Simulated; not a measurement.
# Co5Ba, PBE: a self-consistent calculation at fixed positions

Program: an electronic-structure code (development build), plane waves with its own PAW datasets. The cell is a known structure type with other elements put in, then strained and with its atoms displaced. It was generated, and needn't be a real material.

## Input

Lengths are in Å, energies in eV and positions fractional. Keys for the starting density, mixing and convergence are left out.

```yaml
crystal:
  lattice:
    - [5.271276, 0.013636, 0.078229]
    - [-2.623829, 4.37739, 0.035293]
    - [0.064205, 0.070516, 4.162492]
  atoms:
    - { symbol: Co, position: [0.46458, 0.979068, 0.539668] }
    - { symbol: Co, position: [0.529561, 0.543666, 0.452881] }
    - { symbol: Co, position: [0.902437, 0.439625, 0.489897] }
    - { symbol: Ba, position: [0.014863, 0.996097, 0.981024] }
    - { symbol: Co, position: [0.382247, 0.642961, 0.004781] }
    - { symbol: Co, position: [0.653872, 0.316724, 0.015763] }
kpoints:
  mp_grid: { grid: [4, 4, 4], shift: [0.0, 0.5, 0.5] }
magnetization:
  spin_polarized: false
scf:
  occupations: { method: gaussian, width: 0.0184 }
  lower_state_search: "off"
hamiltonian:
  pseudopotentials: { kind: paw }
  xc: pbe
basis:
  ecutwfc: 420
```

## Result

- Free energy: -31576.0913 eV per cell, -5262.6819 eV per atom (its zero depends on the PAW datasets)
- Energy extrapolated to zero smearing: -31576.0891 eV per cell
- Valence electrons: 95
- k-points at the start of the run: 32
- Spin: not polarised

Electrons near each atom are the smooth valence density's integral over a sphere (radii in Å: Co 1.39, Ba 1.40). The spheres may overlap, only waves up to 11 Å⁻¹ are summed, and the values aren't ionic charges.

| Atom | Electrons |
|---|---|
| Co 1 | 16.65 |
| Co 2 | 16.82 |
| Co 3 | 16.65 |
| Ba 4 | 7.52 |
| Co 5 | 16.67 |
| Co 6 | 16.72 |

Long-wave Fourier components of the smooth valence density, as its integral over the cell times exp(-iG·r), in electrons:

| h k l | d, Å | Re | Im |
|---|---|---|---|
| 1 0 0 | 4.525 | -30.1 | 9.61 |
| 1 -1 0 | 4.507 | -17.0 | -2.04 |
| 0 1 0 | 4.382 | -22.4 | -1.30 |
| 0 0 1 | 4.159 | -7.81 | -2.77 |
| 1 0 1 | 3.131 | 3.36 | -4.03 |
| 1 -1 1 | 3.070 | 8.39 | -0.49 |
| 0 1 1 | 3.069 | 1.16 | 6.90 |
| 1 -1 -1 | 3.044 | 8.74 | 9.38 |
| 1 0 -1 | 2.998 | -2.18 | -6.61 |
| 0 1 -1 | 2.967 | 2.11 | -10.2 |
| 2 -1 0 | 2.635 | 14.4 | -12.1 |
| 1 1 0 | 2.560 | 18.2 | -18.6 |
| 1 -2 0 | 2.550 | 12.3 | -13.6 |
| 2 0 0 | 2.263 | 21.6 | 11.0 |

This state isn't known to be the ground state.
